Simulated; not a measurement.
# BTmRh3, r2SCAN: a self-consistent calculation at fixed positions

Program: an electronic-structure code (development build), plane waves with its own PAW datasets. The cell is strained, with displaced atoms. It was generated, and needn't be a real material.

## Input

Lengths are in Å, energies in eV and positions fractional. Keys for the starting density, mixing and convergence are left out.

```yaml
crystal:
  lattice:
    - [4.266496, -0.042402, 0.035115]
    - [-0.042402, 4.138862, 0.041516]
    - [0.035115, 0.041516, 4.139242]
  atoms:
    - { symbol: B, position: [0.454076, 0.521438, 0.526177] }
    - { symbol: Tm, position: [0.023322, 0.01075, 0.994908] }
    - { symbol: Rh, position: [0.015192, 0.486866, 0.482231] }
    - { symbol: Rh, position: [0.575143, 0.984429, 0.518688] }
    - { symbol: Rh, position: [0.527263, 0.478586, 0.04126] }
kpoints:
  mp_grid: { grid: [4, 4, 4], shift: [0.0, 0.5, 0.0] }
magnetization:
  spin_polarized: false
scf:
  occupations: { method: fermi_dirac }
  lower_state_search: standard
hamiltonian:
  pseudopotentials: { kind: paw }
  xc: r2scan
basis:
  ecutwfc: 500
```

## Result

- Free energy: -32327.1635 eV per cell, -6465.4327 eV per atom (its zero depends on the PAW datasets)
- Energy extrapolated to zero smearing: -32326.9423 eV per cell
- Valence electrons: 77
- k-points at the start of the run: 32
- Spin: not polarised

Electrons near each atom are the smooth valence density's integral over a sphere (radii in Å: B 1.15, Tm 1.40, Rh 1.40). The spheres may overlap, only waves up to 11 Å⁻¹ are summed, and the values aren't ionic charges.

| Atom | Electrons |
|---|---|
| B 1 | 3.56 |
| Tm 2 | 20.99 |
| Rh 3 | 16.55 |
| Rh 4 | 16.52 |
| Rh 5 | 16.49 |

Long-wave Fourier components of the smooth valence density, as its integral over the cell times exp(-iG·r), in electrons:

| h k l | d, Å | Re | Im |
|---|---|---|---|
| 1 0 0 | 4.265 | 4.65 | 3.80 |
| 0 0 1 | 4.138 | 2.94 | -2.42 |
| 0 1 0 | 4.138 | 3.28 | -2.53 |
| 1 -1 0 | 3.001 | 7.54 | 3.90 |
| 1 0 1 | 2.996 | 5.39 | -3.21 |
| 0 1 1 | 2.956 | 6.13 | 2.60 |
| 1 0 -1 | 2.945 | 5.51 | -4.56 |
| 1 1 0 | 2.940 | 6.64 | 0.54 |
| 0 1 -1 | 2.897 | 7.23 | -8.08 |
| 1 -1 -1 | 2.432 | 37.7 | -8.75 |
| 1 1 1 | 2.427 | 37.1 | -8.25 |
| 1 -1 1 | 2.426 | 35.4 | -11.7 |
| 1 1 -1 | 2.368 | 36.9 | -4.84 |
| 2 0 0 | 2.133 | 30.7 | -12.9 |

This state isn't known to be the ground state.
